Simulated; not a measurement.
# Rb2CuGe8Gd4, PBE: a self-consistent calculation at fixed positions

Program: an electronic-structure code (development build), plane waves with its own PAW datasets. The cell is a crystal's, with a point defect. It was generated, and needn't be a real material.

## Input

Lengths are in Å, energies in eV and positions fractional. Keys for the starting density, mixing and convergence are left out.

```yaml
crystal:
  lattice:
    - [4.210909, -0.00103, 0.065734]
    - [2.107218, -6.758646, 0.049464]
    - [-0.227859, 0.033618, -13.562602]
  atoms:
    - { symbol: Rb, position: [0.095151, 0.789461, 0.753191] }
    - { symbol: Rb, position: [0.867514, 0.243842, 0.257911] }
    - { symbol: Cu, position: [0.859156, 0.335937, 0.741788] }
    - { symbol: Ge, position: [0.998962, 0.004569, 0.996513] }
    - { symbol: Ge, position: [0.956651, 0.026655, 0.492828] }
    - { symbol: Gd, position: [0.352807, 0.261314, 0.914116] }
    - { symbol: Gd, position: [0.597839, 0.747772, 0.446276] }
    - { symbol: Gd, position: [0.597591, 0.711341, 0.066749] }
    - { symbol: Gd, position: [0.362506, 0.259962, 0.554785] }
    - { symbol: Ge, position: [0.480746, 0.093854, 0.760139] }
    - { symbol: Ge, position: [0.555395, 0.855819, 0.237669] }
    - { symbol: Ge, position: [0.268544, 0.471743, 0.384292] }
    - { symbol: Ge, position: [0.747933, 0.545831, 0.887891] }
    - { symbol: Ge, position: [0.722625, 0.521553, 0.609529] }
    - { symbol: Ge, position: [0.314054, 0.47515, 0.116144] }
kpoints:
  mp_grid: { grid: [5, 3, 2], shift: [0.5, 0.5, 0.0] }
magnetization:
  spin_polarized: false
scf:
  occupations: { method: fermi_dirac }
  lower_state_search: "off"
hamiltonian:
  pseudopotentials: { kind: paw }
  xc: pbe
basis:
  ecutwfc: 420
```

## Result

- Free energy: -84816.7701 eV per cell, -5654.4513 eV per atom (its zero depends on the PAW datasets)
- Energy extrapolated to zero smearing: -84815.2237 eV per cell
- Valence electrons: 221
- k-points at the start of the run: 16
- Spin: not polarised

Electrons near each atom are the smooth valence density's integral over a sphere (radii in Å: Rb 1.40, Cu 1.40, Ge 1.40, Gd 1.40). The spheres may overlap, only waves up to 11 Å⁻¹ are summed, and the values aren't ionic charges.

| Atom | Electrons |
|---|---|
| Rb 1 | 7.56 |
| Rb 2 | 7.56 |
| Cu 3 | 18.70 |
| Ge 4 | 12.69 |
| Ge 5 | 12.91 |
| Gd 6 | 16.08 |
| Gd 7 | 15.94 |
| Gd 8 | 16.19 |
| Gd 9 | 16.00 |
| Ge 10 | 13.05 |
| Ge 11 | 12.75 |
| Ge 12 | 12.80 |
| Ge 13 | 12.95 |
| Ge 14 | 13.10 |
| Ge 15 | 12.88 |

Long-wave Fourier components of the smooth valence density, as its integral over the cell times exp(-iG·r), in electrons:

| h k l | d, Å | Re | Im |
|---|---|---|---|
| 0 0 1 | 13.557 | -1.42 | 19.7 |
| 0 0 2 | 6.779 | 17.7 | 2.65 |
| 0 1 0 | 6.758 | -19.5 | -14.4 |
| 0 1 -1 | 6.060 | -36.7 | 9.07 |
| 0 1 1 | 6.036 | 35.0 | 1.74 |
| 0 1 -2 | 4.798 | -1.84 | 7.52 |
| 0 1 2 | 4.774 | 7.74 | 17.8 |
| 0 0 3 | 4.519 | -13.2 | -15.5 |
| 1 1 0 | 4.019 | -14.7 | -20.3 |
| 1 0 0 | 4.018 | -26.1 | 14.6 |
| 1 1 -1 | 3.888 | -8.73 | -0.23 |
| 1 0 -1 | 3.884 | 13.1 | -16.4 |
| 1 0 1 | 3.822 | -15.4 | 10.7 |
| 1 1 1 | 3.820 | 11.0 | -4.68 |

This state isn't known to be the ground state.
